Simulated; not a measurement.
# LiO, PBE: a self-consistent calculation at fixed positions

Program: an electronic-structure code (development build), plane waves with its own PAW datasets. The system is an isolated atom, molecule or cluster in a periodic box.

## Input

Lengths are in Å, energies in eV and positions fractional. Keys for the starting density, mixing and convergence are left out.

```yaml
crystal:
  lattice:
    - [11.2094, 0.0, 0.0]
    - [0.0, 7.245479, 0.0]
    - [0.0, 0.0, 7.145536]
  atoms:
    - { symbol: Li, position: [0.386644, 0.361969, 0.181548] }
    - { symbol: O, position: [0.190211, 0.465749, 0.225533] }
kpoints:
  mp_grid: { grid: [1, 1, 1], shift: [0.0, 0.0, 0.0] }
magnetization:
  spin_polarized: false
scf:
  occupations: { method: fermi_dirac }
  lower_state_search: "off"
hamiltonian:
  pseudopotentials: { kind: paw }
  xc: pbe
basis:
  ecutwfc: 420
```

## Result

- Free energy: -767.3254 eV per cell, -383.6627 eV per atom (its zero depends on the PAW datasets)
- Energy extrapolated to zero smearing: -767.2049 eV per cell
- Valence electrons: 9
- k-points at the start of the run: 1
- Spin: not polarised

Electrons near each atom are the smooth valence density's integral over a sphere (radii in Å: Li 1.40, O 0.95). The spheres may overlap, only waves up to 11 Å⁻¹ are summed, and the values aren't ionic charges.

| Atom | Electrons |
|---|---|
| Li 1 | 2.19 |
| O 2 | 5.25 |

Long-wave Fourier components of the smooth valence density, as its integral over the cell times exp(-iG·r), in electrons:

| h k l | d, Å | Re | Im |
|---|---|---|---|
| 1 0 0 | 11.209 | 0.70 | -7.57 |
| 0 1 0 | 7.245 | -7.47 | -2.95 |
| 0 0 1 | 7.146 | 1.83 | -8.06 |
| 1 1 0 | 6.085 | -3.35 | 7.10 |
| 1 -1 0 | 6.085 | 1.20 | 5.69 |
| 1 0 1 | 6.025 | -7.11 | -2.15 |
| 1 0 -1 | 6.025 | 6.49 | -0.73 |
| 2 0 0 | 5.605 | -4.15 | -1.84 |
| 0 1 1 | 5.088 | -4.04 | 5.93 |
| 0 1 -1 | 5.088 | 1.21 | -7.58 |
| 1 1 1 | 4.633 | 5.92 | 4.61 |
| 1 1 -1 | 4.633 | -6.89 | -1.52 |
| 1 -1 1 | 4.633 | 5.89 | -0.26 |
| 1 -1 -1 | 4.633 | -4.50 | 1.75 |

This state isn't known to be the ground state.
